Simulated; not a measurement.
# SnTiCo, PBE0: a self-consistent calculation at fixed positions

Program: an electronic-structure code (development build), plane waves with its own PAW datasets. The cell matches entry 1527929 of the Crystallography Open Database, at 1.056 times its volume per atom.

## Input

Lengths are in Å, energies in eV and positions fractional. Keys for the starting density, mixing and convergence are left out.

```yaml
crystal:
  lattice:
    - [0.0, 3.053265, 3.053265]
    - [3.053265, 0.0, 3.053265]
    - [3.053265, 3.053265, 0.0]
  atoms:
    - { symbol: Sn, position: [0.5, 0.5, 0.5] }
    - { symbol: Ti, position: [0.25, 0.25, 0.25], spin: 1.0 }
    - { symbol: Co, position: [0.0, 0.0, 0.0], spin: 3.0 }
kpoints:
  mp_grid: { grid: [5, 5, 5], shift: [0, 0, 0] }
magnetization:
  spin_polarized: true
scf:
  occupations: { method: fermi_dirac, width: 0.0595 }
hamiltonian:
  pseudopotentials: { kind: paw }
  xc: pbe0
basis:
  ecutwfc: 420
```

## Result

- Free energy: -13650.5968 eV per cell, -4550.1989 eV per atom (its zero depends on the PAW datasets)
- Energy extrapolated to zero smearing: -13650.5927 eV per cell
- Valence electrons: 43
- k-points at the start of the run: 10
- Spin: collinear
- Total spin moment of the cell: about 1.8 μB

Electrons near each atom are the smooth valence density's integral over a sphere (radii in Å: Sn 1.40, Ti 1.40, Co 1.39). The spheres may overlap, only waves up to 11 Å⁻¹ are summed, and the values aren't ionic charges. The spin moments are the program's own, from other spheres that don't overlap.

| Atom | Electrons | Spin moment, μB |
|---|---|---|
| Sn 1 | 12.56 | 0.01 |
| Ti 2 | 11.08 | -0.06 |
| Co 3 | 16.32 | 1.98 |

Long-wave Fourier components of the smooth valence density, as its integral over the cell times exp(-iG·r), in electrons:

| h k l | d, Å | Re | Im |
|---|---|---|---|
| 0 0 1 | 3.526 | 4.22 | -8.08 |
| 0 1 0 | 3.526 | 4.22 | -8.08 |
| 1 0 0 | 3.526 | 4.22 | -8.08 |
| 1 1 1 | 3.526 | 4.22 | 8.08 |
| 0 1 1 | 3.053 | 13.6 | 0.00 |
| 1 0 1 | 3.053 | 13.6 | 0.00 |
| 1 1 0 | 3.053 | 13.6 | 0.00 |
| 0 1 -1 | 2.159 | 21.2 | 0.00 |
| 1 0 -1 | 2.159 | 21.2 | 0.00 |
| 1 1 2 | 2.159 | 21.2 | 0.00 |
| 1 2 1 | 2.159 | 21.2 | 0.00 |
| 1 -1 0 | 2.159 | 21.2 | 0.00 |
| 2 1 1 | 2.159 | 21.2 | 0.00 |
| 1 1 -1 | 1.841 | 4.30 | -4.23 |

This state isn't known to be the ground state.
